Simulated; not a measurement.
# SiLa, HSE06 with spin-orbit coupling: a self-consistent calculation at fixed positions

Program: an electronic-structure code (development build), plane waves with its own PAW datasets. The cell is a known structure type with other elements put in, at an estimated volume. It was generated, and needn't be a real material.

## Input

Lengths are in Å, energies in eV and positions fractional. Keys for the starting density, mixing and convergence are left out.

```yaml
crystal:
  lattice:
    - [3.820575, 0.0, 0.0]
    - [0.0, 3.820575, 0.0]
    - [0.0, 0.0, 3.820575]
  atoms:
    - { symbol: Si, position: [0.0, 0.0, 0.0] }
    - { symbol: La, position: [0.5, 0.5, 0.5] }
kpoints:
  mp_grid: { grid: [3, 3, 3], shift: [0, 0, 0] }
magnetization:
  noncollinear: true
  spin_orbit: true
scf:
  occupations: { method: fermi_dirac }
hamiltonian:
  pseudopotentials: { kind: paw_fr }
  xc: hse06
basis:
  ecutwfc: 420
```

## Result

The hybrid ran on the mesh above. Its free energy and density were then corrected to a 5×5×5 mesh, by adding the change that a PBE run showed between the two meshes.

- Free energy: -6890.1029 eV per cell, -3445.0514 eV per atom (its zero depends on the PAW datasets)
- Valence electrons: 15
- k-points at the start of the run: 4
- Spin: spinor wavefunctions, with every site's spin moment under 0.01 μB

Electrons near each atom are the smooth valence density's integral over a sphere (radii in Å: Si 1.40, La 1.40). The spheres may overlap, only waves up to 11 Å⁻¹ are summed, and the values aren't ionic charges.

| Atom | Electrons |
|---|---|
| Si 1 | 3.03 |
| La 2 | 8.14 |

Long-wave Fourier components of the smooth valence density, as its integral over the cell times exp(-iG·r), in electrons:

| h k l | d, Å | Re | Im |
|---|---|---|---|
| 0 0 1 | 3.821 | -3.69 | 0.00 |
| 0 1 0 | 3.821 | -3.69 | 0.00 |
| 1 0 0 | 3.821 | -3.69 | 0.00 |
| 0 1 1 | 2.702 | 3.92 | 0.00 |
| 0 1 -1 | 2.702 | 3.92 | 0.00 |
| 1 0 1 | 2.702 | 3.92 | 0.00 |
| 1 0 -1 | 2.702 | 3.92 | 0.00 |
| 1 1 0 | 2.702 | 3.92 | 0.00 |
| 1 -1 0 | 2.702 | 3.92 | 0.00 |
| 1 1 1 | 2.206 | -1.97 | 0.00 |
| 1 1 -1 | 2.206 | -1.97 | 0.00 |
| 1 -1 1 | 2.206 | -1.97 | 0.00 |
| 1 -1 -1 | 2.206 | -1.97 | 0.00 |
| 0 0 2 | 1.910 | 1.11 | 0.00 |

This state isn't known to be the ground state.
